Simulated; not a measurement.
# Ru4La2, r2SCAN: a self-consistent calculation at fixed positions

Program: an electronic-structure code (development build), plane waves with its own PAW datasets. The cell is disordered. It was generated, and needn't be a real material.

## Input

Lengths are in Å, energies in eV and positions fractional. Keys for the starting density, mixing and convergence are left out.

```yaml
crystal:
  lattice:
    - [4.837091, -0.392869, -0.075015]
    - [-0.929987, 4.890046, -0.543478]
    - [0.00572, 0.856093, 5.554708]
  atoms:
    - { symbol: Ru, position: [0.132608, 0.557267, 0.537288] }
    - { symbol: Ru, position: [0.780703, 0.451413, 0.184679] }
    - { symbol: Ru, position: [0.955757, 0.93814, 0.72369] }
    - { symbol: Ru, position: [0.334358, 0.601631, 0.045796] }
    - { symbol: La, position: [0.55631, 0.279873, 0.712946] }
    - { symbol: La, position: [0.101292, 0.03334, 0.223491] }
kpoints:
  mp_grid: { grid: [4, 4, 3], shift: [0.0, 0.5, 0.5] }
magnetization:
  spin_polarized: false
scf:
  occupations: { method: fermi_dirac }
  lower_state_search: "off"
hamiltonian:
  pseudopotentials: { kind: paw }
  xc: r2scan
basis:
  ecutwfc: 500
```

## Result

- Free energy: -36089.1572 eV per cell, -6014.8595 eV per atom (its zero depends on the PAW datasets)
- Energy extrapolated to zero smearing: -36089.0138 eV per cell
- Valence electrons: 86
- k-points at the start of the run: 24
- Spin: not polarised

Electrons near each atom are the smooth valence density's integral over a sphere (radii in Å: Ru 1.40, La 1.40). The spheres may overlap, only waves up to 11 Å⁻¹ are summed, and the values aren't ionic charges.

| Atom | Electrons |
|---|---|
| Ru 1 | 15.13 |
| Ru 2 | 15.19 |
| Ru 3 | 15.09 |
| Ru 4 | 15.06 |
| La 5 | 8.40 |
| La 6 | 8.44 |

Long-wave Fourier components of the smooth valence density, as its integral over the cell times exp(-iG·r), in electrons:

| h k l | d, Å | Re | Im |
|---|---|---|---|
| 0 0 1 | 5.615 | 2.53 | 0.15 |
| 0 1 0 | 4.829 | -17.4 | 4.88 |
| 1 0 0 | 4.683 | 16.1 | -6.20 |
| 1 -1 0 | 3.912 | -1.24 | -2.73 |
| 0 1 1 | 3.727 | -5.62 | 15.8 |
| 1 0 -1 | 3.626 | -13.2 | -1.31 |
| 0 1 -1 | 3.598 | -1.03 | -12.6 |
| 1 0 1 | 3.568 | -10.3 | 4.70 |
| 1 -1 -1 | 3.276 | 7.96 | -5.59 |
| 1 -1 1 | 3.148 | 2.12 | 10.5 |
| 1 1 0 | 2.993 | 18.7 | 9.48 |
| 0 0 2 | 2.807 | -5.57 | -21.4 |
| 1 1 1 | 2.654 | -8.94 | -7.40 |
| 1 1 -1 | 2.628 | 28.2 | -11.9 |

This state isn't known to be the ground state.
